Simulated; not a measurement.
# Sr2Pd6Al4, r2SCAN: a self-consistent calculation at fixed positions

Program: an electronic-structure code (development build), plane waves with its own PAW datasets. The cell is disordered. It was generated, and needn't be a real material.

## Input

Lengths are in Å, energies in eV and positions fractional. Keys for the starting density, mixing and convergence are left out.

```yaml
crystal:
  lattice:
    - [7.073696, -0.889184, 1.158192]
    - [-0.516561, 6.0368, -0.857026]
    - [0.964759, 0.91858, 5.548585]
  atoms:
    - { symbol: Sr, position: [0.703355, 0.245497, 0.576471] }
    - { symbol: Sr, position: [0.932983, 0.871179, 0.716278] }
    - { symbol: Pd, position: [0.485858, 0.368536, 0.088372] }
    - { symbol: Pd, position: [0.829899, 0.255721, 0.027322] }
    - { symbol: Pd, position: [0.138392, 0.456705, 0.331294] }
    - { symbol: Pd, position: [0.413385, 0.791062, 0.031713] }
    - { symbol: Pd, position: [0.455915, 0.649, 0.463743] }
    - { symbol: Pd, position: [0.832883, 0.651632, 0.221029] }
    - { symbol: Al, position: [0.378655, 0.026863, 0.399886] }
    - { symbol: Al, position: [0.186824, 0.492563, 0.869685] }
    - { symbol: Al, position: [0.025753, 0.054794, 0.219168] }
    - { symbol: Al, position: [0.280051, 0.133776, 0.820727] }
kpoints:
  mp_grid: { grid: [3, 3, 4], shift: [0.0, 0.5, 0.5] }
magnetization:
  spin_polarized: false
scf:
  occupations: { method: fermi_dirac, width: 0.024 }
  lower_state_search: "off"
hamiltonian:
  pseudopotentials: { kind: paw }
  xc: r2scan
basis:
  ecutwfc: 500
```

## Result

- Free energy: -51188.0730 eV per cell, -4265.6727 eV per atom (its zero depends on the PAW datasets)
- Energy extrapolated to zero smearing: -51188.0660 eV per cell
- Valence electrons: 140
- k-points at the start of the run: 18
- Spin: not polarised

Electrons near each atom are the smooth valence density's integral over a sphere (radii in Å: Sr 1.40, Pd 1.40, Al 1.40). The spheres may overlap, only waves up to 11 Å⁻¹ are summed, and the values aren't ionic charges.

| Atom | Electrons |
|---|---|
| Sr 1 | 8.21 |
| Sr 2 | 8.15 |
| Pd 3 | 17.37 |
| Pd 4 | 17.41 |
| Pd 5 | 17.38 |
| Pd 6 | 17.28 |
| Pd 7 | 17.33 |
| Pd 8 | 17.32 |
| Al 9 | 2.22 |
| Al 10 | 2.22 |
| Al 11 | 2.31 |
| Al 12 | 2.37 |

Long-wave Fourier components of the smooth valence density, as its integral over the cell times exp(-iG·r), in electrons:

| h k l | d, Å | Re | Im |
|---|---|---|---|
| 1 0 0 | 6.684 | -13.4 | 6.82 |
| 0 1 0 | 5.940 | -32.7 | 4.58 |
| 0 0 1 | 5.422 | 16.7 | -35.8 |
| 1 -1 0 | 5.088 | -7.13 | 16.2 |
| 1 0 1 | 5.051 | -7.91 | 10.1 |
| 0 1 1 | 4.180 | 10.3 | 16.4 |
| 1 -1 1 | 4.063 | -7.05 | -11.2 |
| 1 1 0 | 3.990 | 16.4 | -4.72 |
| 0 1 -1 | 3.849 | 1.76 | -39.8 |
| 1 0 -1 | 3.686 | -3.37 | 7.89 |
| 1 1 1 | 3.663 | 8.07 | 8.13 |
| 1 -1 -1 | 3.436 | -11.1 | -9.40 |
| 2 0 1 | 3.349 | 6.06 | 24.6 |
| 2 0 0 | 3.342 | 12.5 | 30.5 |

This state isn't known to be the ground state.
